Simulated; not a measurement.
# N2Ru2Al2, r2SCAN: a self-consistent calculation at fixed positions

Program: an electronic-structure code (development build), plane waves with its own PAW datasets. The cell is a known structure type with other elements put in, at an estimated volume. It was generated, and needn't be a real material.

## Input

Lengths are in Å, energies in eV and positions fractional. Keys for the starting density, mixing and convergence are left out.

```yaml
crystal:
  lattice:
    - [0.0, 3.558673, 0.0]
    - [3.558673, 0.0, 0.0]
    - [1.779336, 1.779336, -6.084871]
  atoms:
    - { symbol: "N", position: [0.0, 0.0, 0.0] }
    - { symbol: "N", position: [0.75, 0.25, 0.5] }
    - { symbol: Ru, position: [0.416, 0.416, 0.168] }
    - { symbol: Ru, position: [0.166, 0.666, 0.668] }
    - { symbol: Al, position: [0.5823, 0.5823, 0.8354] }
    - { symbol: Al, position: [0.3323, 0.8323, 0.3354] }
kpoints:
  mp_grid: { grid: [5, 5, 3], shift: [0.5, 0.5, 0.0] }
magnetization:
  spin_polarized: false
scf:
  occupations: { method: gaussian, width: 0.054 }
  lower_state_search: "off"
hamiltonian:
  pseudopotentials: { kind: paw }
  xc: r2scan
basis:
  ecutwfc: 500
```

## Result

- Free energy: -13617.1225 eV per cell, -2269.5204 eV per atom (its zero depends on the PAW datasets)
- Energy extrapolated to zero smearing: -13617.1205 eV per cell
- Valence electrons: 48
- k-points at the start of the run: 24
- Spin: not polarised

Electrons near each atom are the smooth valence density's integral over a sphere (radii in Å: N 1.02, Ru 1.40, Al 1.40). The spheres may overlap, only waves up to 11 Å⁻¹ are summed, and the values aren't ionic charges.

| Atom | Electrons |
|---|---|
| N 1 | 4.37 |
| N 2 | 4.37 |
| Ru 3 | 15.70 |
| Ru 4 | 15.70 |
| Al 5 | 4.02 |
| Al 6 | 4.02 |

Long-wave Fourier components of the smooth valence density, as its integral over the cell times exp(-iG·r), in electrons:

| h k l | d, Å | Re | Im |
|---|---|---|---|
| 0 1 0 | 3.416 | -11.5 | 1.46 |
| 1 0 0 | 3.416 | -1.46 | -11.5 |
| 0 1 1 | 3.416 | -11.5 | -1.46 |
| 1 0 1 | 3.416 | -1.46 | 11.5 |
| 0 0 2 | 3.042 | -3.96 | -16.0 |
| 0 1 2 | 2.675 | 11.6 | 5.27 |
| 0 1 -1 | 2.675 | 11.6 | -5.27 |
| 1 0 2 | 2.675 | -5.27 | 11.6 |
| 1 0 -1 | 2.675 | -5.27 | -11.6 |
| 1 1 0 | 2.325 | 12.4 | 12.7 |
| 1 -1 1 | 2.325 | 12.4 | -12.7 |
| 1 -1 -1 | 2.325 | 12.4 | 12.7 |
| 1 1 2 | 2.325 | 12.4 | -12.7 |
| 0 1 -2 | 2.009 | 4.01 | -9.81 |

This state isn't known to be the ground state.
